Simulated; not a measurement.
# O6FeCo2, a composed functional: a self-consistent calculation at fixed positions

Program: an electronic-structure code (development build), plane waves with its own PAW datasets. The cell is a known structure type with other elements put in, at an estimated volume. It was generated, and needn't be a real material.

## Input

Lengths are in Å, energies in eV and positions fractional. Keys for the starting density, mixing and convergence are left out.

```yaml
crystal:
  lattice:
    - [0.0, 3.36961353, 0.0]
    - [4.41604771, -1.68480677, 0.0]
    - [2.3076214, 0.0, -5.84326968]
  atoms:
    - { symbol: O, position: [0.995, 0.94, 0.716] }
    - { symbol: O, position: [0.055, 0.06, 0.284] }
    - { symbol: O, position: [0.703, 0.384, 0.432] }
    - { symbol: O, position: [0.319, 0.616, 0.568] }
    - { symbol: O, position: [0.703, 0.304, 0.891] }
    - { symbol: O, position: [0.399, 0.696, 0.109] }
    - { symbol: Fe, position: [0.0, 0.0, 0.0] }
    - { symbol: Co, position: [0.826, 0.618, 0.653] }
    - { symbol: Co, position: [0.208, 0.382, 0.347] }
kpoints:
  mp_grid: { grid: [6, 5, 3], shift: [0.5, 0.0, 0.0] }
magnetization:
  spin_polarized: false
scf:
  occupations: { method: gaussian, width: 0.2321 }
  lower_state_search: "off"
hamiltonian:
  pseudopotentials: { kind: paw }
  xc:
    exchange: { pbe: { weight: 1.0, kappa: 0.636, mu: 0.2065 } }
    correlation: pbe
basis:
  ecutwfc: 420
```

## Result

- Free energy: -18096.5216 eV per cell, -2010.7246 eV per atom (its zero depends on the PAW datasets)
- Energy extrapolated to zero smearing: -18096.4035 eV per cell
- Valence electrons: 86
- k-points at the start of the run: 45
- Spin: not polarised

Electrons near each atom are the smooth valence density's integral over a sphere (radii in Å: O 0.95, Fe 1.40, Co 1.39). The spheres may overlap, only waves up to 11 Å⁻¹ are summed, and the values aren't ionic charges.

| Atom | Electrons |
|---|---|
| O 1 | 5.74 |
| O 2 | 5.74 |
| O 3 | 5.72 |
| O 4 | 5.72 |
| O 5 | 5.69 |
| O 6 | 5.69 |
| Fe 7 | 16.11 |
| Co 8 | 19.48 |
| Co 9 | 19.48 |

Long-wave Fourier components of the smooth valence density, as its integral over the cell times exp(-iG·r), in electrons:

| h k l | d, Å | Re | Im |
|---|---|---|---|
| 0 0 1 | 5.843 | -7.11 | 0.00 |
| 0 1 1 | 4.154 | 11.2 | 0.00 |
| 0 1 0 | 4.107 | -9.22 | 0.00 |
| 1 0 0 | 3.118 | 21.1 | -0.48 |
| 1 -1 0 | 3.118 | 21.1 | -0.48 |
| 0 1 2 | 2.946 | 34.4 | 0.00 |
| 1 0 1 | 2.925 | -17.5 | 5.28 |
| 1 -1 -1 | 2.925 | -17.5 | 5.28 |
| 0 0 2 | 2.922 | 2.19 | 0.00 |
| 0 1 -1 | 2.897 | 37.0 | 0.00 |
| 1 0 -1 | 2.604 | 23.0 | -1.45 |
| 1 -1 1 | 2.604 | 23.0 | -1.45 |
| 1 0 2 | 2.298 | 6.76 | 1.71 |
| 1 -1 -2 | 2.298 | 6.76 | 1.71 |

This state isn't known to be the ground state.
